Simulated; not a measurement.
# MnO3Y, LDA +U: a self-consistent calculation at fixed positions

Program: an electronic-structure code (development build), plane waves with its own PAW datasets. The cell is a known structure type with other elements put in, at an estimated volume. It was generated, and needn't be a real material.

## Input

Lengths are in Å, energies in eV and positions fractional. Keys for the starting density, mixing and convergence are left out.

```yaml
crystal:
  lattice:
    - [4.02361888, 0.0, 0.0]
    - [0.0, 4.02361888, 0.0]
    - [0.0, 0.0, 4.02361888]
  atoms:
    - { symbol: Mn, position: [0.0, 0.0, 0.0], spin: 4.0 }
    - { symbol: O, position: [0.5, 0.0, 0.0] }
    - { symbol: O, position: [0.0, 0.5, 0.0] }
    - { symbol: O, position: [0.0, 0.0, 0.5] }
    - { symbol: "Y", position: [0.5, 0.5, 0.5] }
kpoints:
  mp_grid: { grid: [5, 5, 5], shift: [0.0, 0.0, 0.0] }
magnetization:
  spin_polarized: true
scf:
  occupations: { method: fermi_dirac }
hamiltonian:
  pseudopotentials: { kind: paw }
  xc: lda
  hubbard:
    projectors: all-electron-ortho-atomic
    sites: [{ species: Mn, l: d, u_eff: 6.1 }]
basis:
  ecutwfc: 420
```

## Result

- Free energy: -9253.2138 eV per cell, -1850.6428 eV per atom (its zero depends on the PAW datasets)
- Energy extrapolated to zero smearing: -9253.1996 eV per cell
- Valence electrons: 44
- k-points at the start of the run: 10
- Spin: collinear
- Total spin moment of the cell: about 4.0 μB

Electrons near each atom are the smooth valence density's integral over a sphere (radii in Å: Mn 1.40, O 0.95, Y 1.40). The spheres may overlap, only waves up to 11 Å⁻¹ are summed, and the values aren't ionic charges. The spin moments are the program's own, from other spheres that don't overlap.

| Atom | Electrons | Spin moment, μB |
|---|---|---|
| Mn 1 | 14.93 | 3.65 |
| O 2 | 5.60 | -0.08 |
| O 3 | 5.60 | -0.08 |
| O 4 | 5.60 | -0.08 |
| Y 5 | 8.47 | 0.02 |

Eigenvalues of the Hubbard occupation matrices (spin up; spin down):

- Mn 1 3d: 0.81 0.81 1.00 1.00 1.00; 0.05 0.05 0.05 0.15 0.15

Long-wave Fourier components of the smooth valence density, as the integral over the cell of the density times exp(-iG·r), in electrons:

| h k l | d, Å | Re | Im |
|---|---|---|---|
| 0 0 1 | 4.024 | 10.3 | 0.00 |
| 0 1 0 | 4.024 | 10.3 | 0.00 |
| 1 0 0 | 4.024 | 10.3 | 0.00 |
| 0 1 1 | 2.845 | 10.4 | 0.00 |
| 0 1 -1 | 2.845 | 10.4 | 0.00 |
| 1 0 1 | 2.845 | 10.4 | 0.00 |
| 1 0 -1 | 2.845 | 10.4 | 0.00 |
| 1 1 0 | 2.845 | 10.4 | 0.00 |
| 1 -1 0 | 2.845 | 10.4 | 0.00 |
| 1 1 1 | 2.323 | -5.92 | 0.00 |
| 1 1 -1 | 2.323 | -5.92 | 0.00 |
| 1 -1 1 | 2.323 | -5.92 | 0.00 |
| 1 -1 -1 | 2.323 | -5.92 | 0.00 |
| 0 0 2 | 2.012 | 19.4 | 0.00 |

This state isn't known to be the ground state.
